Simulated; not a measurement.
# YSnHGa, r2SCAN: a self-consistent calculation at fixed positions

Program: an electronic-structure code (development build), plane waves with its own PAW datasets. The cell is a known structure type with other elements put in, then strained and with its atoms displaced. It was generated, and needn't be a real material.

## Input

Lengths are in Å, energies in eV and positions fractional. Keys for the starting density, mixing and convergence are left out.

```yaml
crystal:
  lattice:
    - [4.479061, -0.033113, 0.019462]
    - [-2.268207, 3.920909, -0.018138]
    - [0.022537, -0.011242, 5.240113]
  atoms:
    - { symbol: "Y", position: [0.994403, 0.040958, 0.983758] }
    - { symbol: Sn, position: [0.314412, 0.672369, 0.47699] }
    - { symbol: H, position: [0.694887, 0.409143, 0.986808] }
    - { symbol: Ga, position: [0.608999, 0.340941, 0.591874] }
kpoints:
  mp_grid: { grid: [5, 5, 4], shift: [0.5, 0.0, 0.5] }
magnetization:
  spin_polarized: false
scf:
  occupations: { method: fermi_dirac, width: 0.0944 }
  lower_state_search: "off"
hamiltonian:
  pseudopotentials: { kind: paw }
  xc: r2scan
basis:
  ecutwfc: 500
```

## Result

- Free energy: -13705.2060 eV per cell, -3426.3015 eV per atom (its zero depends on the PAW datasets)
- Energy extrapolated to zero smearing: -13705.1739 eV per cell
- Valence electrons: 39
- k-points at the start of the run: 50
- Spin: not polarised

Electrons near each atom are the smooth valence density's integral over a sphere (radii in Å: Y 1.40, Sn 1.40, H 0.66, Ga 1.40). The spheres may overlap, only waves up to 11 Å⁻¹ are summed, and the values aren't ionic charges.

| Atom | Electrons |
|---|---|
| Y 1 | 8.63 |
| Sn 2 | 12.32 |
| H 3 | 0.60 |
| Ga 4 | 12.07 |

Long-wave Fourier components of the smooth valence density, as its integral over the cell times exp(-iG·r), in electrons:

| h k l | d, Å | Re | Im |
|---|---|---|---|
| 0 0 1 | 5.240 | -11.9 | 5.42 |
| 1 -1 0 | 3.910 | -1.26 | -1.40 |
| 0 1 0 | 3.904 | -4.56 | -2.02 |
| 1 0 0 | 3.860 | -5.59 | -1.60 |
| 1 -1 1 | 3.148 | 17.1 | 2.80 |
| 0 1 -1 | 3.137 | 7.14 | -0.96 |
| 0 1 1 | 3.124 | 18.2 | -4.21 |
| 1 -1 -1 | 3.119 | 5.16 | 1.30 |
| 1 0 1 | 3.116 | 10.0 | 0.73 |
| 1 0 -1 | 3.100 | 18.7 | 6.49 |
| 0 0 2 | 2.620 | 15.1 | -4.69 |
| 1 -2 0 | 2.265 | 16.2 | 6.76 |
| 2 -1 0 | 2.239 | 15.0 | 8.04 |
| 1 1 0 | 2.236 | 16.9 | 1.72 |

This state isn't known to be the ground state.
